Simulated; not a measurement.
# Zn2Ni2, PBEsol: a self-consistent calculation at fixed positions

Program: an electronic-structure code (development build), plane waves with its own PAW datasets. The cell is a known structure type with other elements put in, at an estimated volume. It was generated, and needn't be a real material.

## Input

Lengths are in Å, energies in eV and positions fractional. Keys for the starting density, mixing and convergence are left out.

```yaml
crystal:
  lattice:
    - [1.72999122, 2.99643158, 0.0]
    - [-1.72999122, 2.99643158, 0.0]
    - [0.0, 0.0, 5.39596144]
  atoms:
    - { symbol: Zn, position: [0.3333, 0.3334, 0.0] }
    - { symbol: Zn, position: [0.6666, 0.6667, 0.5] }
    - { symbol: Ni, position: [0.3333, 0.3334, 0.375], spin: 2.0 }
    - { symbol: Ni, position: [0.6666, 0.6667, 0.875], spin: 2.0 }
kpoints:
  mp_grid: { grid: [6, 6, 4], shift: [0.0, 0.0, 0.5] }
magnetization:
  spin_polarized: true
scf:
  occupations: { method: fermi_dirac }
hamiltonian:
  pseudopotentials: { kind: paw }
  xc: pbesol
basis:
  ecutwfc: 420
```

## Result

- Free energy: -18166.6358 eV per cell, -4541.6589 eV per atom (its zero depends on the PAW datasets)
- Energy extrapolated to zero smearing: -18166.6174 eV per cell
- Valence electrons: 60
- k-points at the start of the run: 26
- Spin: collinear, with every site's spin moment under 0.01 μB

Electrons near each atom are the smooth valence density's integral over a sphere (radii in Å: Zn 1.40, Ni 1.38). The spheres may overlap, only waves up to 11 Å⁻¹ are summed, and the values aren't ionic charges.

| Atom | Electrons |
|---|---|
| Zn 1 | 12.29 |
| Zn 2 | 12.29 |
| Ni 3 | 18.24 |
| Ni 4 | 18.24 |

Long-wave Fourier components of the smooth valence density, as its integral over the cell times exp(-iG·r), in electrons:

| h k l | d, Å | Re | Im |
|---|---|---|---|
| 1 0 0 | 2.996 | -22.0 | -0.01 |
| 0 1 0 | 2.996 | -22.0 | 0.01 |
| 1 1 0 | 2.996 | -22.0 | 0.00 |
| 0 0 2 | 2.698 | 15.7 | 25.8 |
| 1 0 1 | 2.620 | -15.5 | 2.10 |
| 1 0 -1 | 2.620 | 15.5 | 2.11 |
| 0 1 1 | 2.620 | -15.5 | 2.11 |
| 0 1 -1 | 2.620 | 15.5 | 2.10 |
| 1 1 1 | 2.620 | 15.5 | -2.11 |
| 1 1 -1 | 2.620 | -15.5 | -2.11 |
| 0 1 2 | 2.005 | -6.35 | -10.6 |
| 0 1 -2 | 2.005 | -6.35 | 10.6 |
| 1 0 2 | 2.005 | -6.35 | -10.6 |
| 1 0 -2 | 2.005 | -6.35 | 10.6 |

This state isn't known to be the ground state.
